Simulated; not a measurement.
# Ga4Ru4, PBE: a self-consistent calculation at fixed positions

Program: an electronic-structure code (development build), plane waves with its own PAW datasets. The cell is strained, with displaced atoms. It was generated, and needn't be a real material.

## Input

Lengths are in Å, energies in eV and positions fractional. Keys for the starting density, mixing and convergence are left out.

```yaml
crystal:
  lattice:
    - [3.024014, 3.021325, -3.074085]
    - [-3.118158, 3.089894, 3.04851]
    - [3.083397, -0.05986, 3.073609]
  atoms:
    - { symbol: Ga, position: [0.988144, 0.992477, 0.987159] }
    - { symbol: Ga, position: [0.511673, 0.510324, 0.982348] }
    - { symbol: Ga, position: [0.747085, 0.249449, 0.468274] }
    - { symbol: Ga, position: [0.235972, 0.754034, 0.512315] }
    - { symbol: Ru, position: [0.240858, 0.255202, 0.487337] }
    - { symbol: Ru, position: [0.752313, 0.706505, 0.516422] }
    - { symbol: Ru, position: [0.499542, 0.017395, 0.98382] }
    - { symbol: Ru, position: [0.009963, 0.503878, 0.001705] }
kpoints:
  mp_grid: { grid: [4, 4, 4], shift: [0.5, 0.0, 0.5] }
magnetization:
  spin_polarized: false
scf:
  occupations: { method: fermi_dirac }
  lower_state_search: "off"
hamiltonian:
  pseudopotentials: { kind: paw }
  xc: pbe
basis:
  ecutwfc: 420
```

## Result

- Free energy: -38648.5138 eV per cell, -4831.0642 eV per atom (its zero depends on the PAW datasets)
- Energy extrapolated to zero smearing: -38648.3888 eV per cell
- Valence electrons: 116
- k-points at the start of the run: 32
- Spin: not polarised

Electrons near each atom are the smooth valence density's integral over a sphere (radii in Å: Ga 1.40, Ru 1.40). The spheres may overlap, only waves up to 11 Å⁻¹ are summed, and the values aren't ionic charges.

| Atom | Electrons |
|---|---|
| Ga 1 | 12.29 |
| Ga 2 | 12.40 |
| Ga 3 | 12.41 |
| Ga 4 | 12.36 |
| Ru 5 | 15.18 |
| Ru 6 | 15.31 |
| Ru 7 | 15.20 |
| Ru 8 | 15.23 |

Long-wave Fourier components of the smooth valence density, as the integral over the cell of the density times exp(-iG·r), in electrons:

| h k l | d, Å | Re | Im |
|---|---|---|---|
| 0 1 0 | 5.032 | -3.77 | -0.36 |
| 1 0 0 | 4.957 | 1.71 | 0.85 |
| 0 0 1 | 4.352 | 0.18 | 2.20 |
| 1 -1 0 | 4.336 | -0.42 | -4.53 |
| 0 1 -1 | 3.332 | 7.41 | -0.22 |
| 1 0 -1 | 3.305 | -1.93 | 2.25 |
| 0 1 1 | 3.253 | -1.67 | 1.05 |
| 1 0 1 | 3.238 | -0.81 | -0.56 |
| 1 -1 1 | 3.076 | -1.99 | 4.76 |
| 1 -1 -1 | 3.067 | -2.99 | 0.35 |
| 1 1 0 | 3.054 | -2.41 | -0.24 |
| 1 -2 0 | 2.629 | -6.44 | -1.45 |
| 2 -1 0 | 2.597 | 2.31 | 2.87 |
| 1 1 -1 | 2.533 | -0.39 | 3.36 |

This state isn't known to be the ground state.
